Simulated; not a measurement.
# Cd2Ge2Eu2, a composed functional: a self-consistent calculation at fixed positions

Program: an electronic-structure code (development build), plane waves with its own PAW datasets. The cell is a known structure type with other elements put in, at an estimated volume. It was generated, and needn't be a real material.

## Input

Lengths are in Å, energies in eV and positions fractional. Keys for the starting density, mixing and convergence are left out.

```yaml
crystal:
  lattice:
    - [2.248075, 3.89378, 0.0]
    - [-2.248075, 3.89378, 0.0]
    - [0.0, 0.0, 9.004843]
  atoms:
    - { symbol: Cd, position: [0.3333, 0.3334, 0.25] }
    - { symbol: Cd, position: [0.6666, 0.6667, 0.75] }
    - { symbol: Ge, position: [0.3333, 0.3334, 0.75] }
    - { symbol: Ge, position: [0.6666, 0.6667, 0.25] }
    - { symbol: Eu, position: [0.0, 0.0, 0.0] }
    - { symbol: Eu, position: [0.0, 0.0, 0.5] }
kpoints:
  mp_grid: { grid: [5, 5, 2], shift: [0.0, 0.0, 0.0] }
magnetization:
  spin_polarized: false
scf:
  occupations: { method: fermi_dirac }
  lower_state_search: "off"
hamiltonian:
  pseudopotentials: { kind: paw }
  xc: { exchange: rpbe, correlation: pbe }
basis:
  ecutwfc: 420
```

## Result

- Free energy: -42670.2358 eV per cell, -7111.7060 eV per atom (its zero depends on the PAW datasets)
- Energy extrapolated to zero smearing: -42669.3331 eV per cell
- Valence electrons: 102
- k-points at the start of the run: 18
- Spin: not polarised

Electrons near each atom are the smooth valence density's integral over a sphere (radii in Å: Cd 1.40, Ge 1.40, Eu 1.40). The spheres may overlap, only waves up to 11 Å⁻¹ are summed, and the values aren't ionic charges.

| Atom | Electrons |
|---|---|
| Cd 1 | 18.93 |
| Cd 2 | 18.93 |
| Ge 3 | 12.97 |
| Ge 4 | 12.97 |
| Eu 5 | 14.60 |
| Eu 6 | 14.60 |

Long-wave Fourier components of the smooth valence density, as its integral over the cell times exp(-iG·r), in electrons:

| h k l | d, Å | Re | Im |
|---|---|---|---|
| 0 0 2 | 4.502 | -30.9 | 0.00 |
| 0 1 0 | 3.894 | -3.32 | 0.01 |
| 1 0 0 | 3.894 | -3.32 | -0.01 |
| 1 1 0 | 3.894 | -3.31 | 0.00 |
| 0 1 1 | 3.574 | -7.40 | 0.00 |
| 0 1 -1 | 3.574 | 7.40 | 0.00 |
| 1 0 1 | 3.574 | -7.40 | 0.00 |
| 1 0 -1 | 3.574 | 7.40 | 0.00 |
| 1 1 1 | 3.574 | 7.40 | 0.00 |
| 1 1 -1 | 3.574 | -7.40 | 0.00 |
| 0 1 2 | 2.945 | 41.8 | -0.01 |
| 0 1 -2 | 2.945 | 41.8 | -0.01 |
| 1 0 2 | 2.945 | 41.8 | 0.01 |
| 1 0 -2 | 2.945 | 41.8 | 0.01 |

This state isn't known to be the ground state.
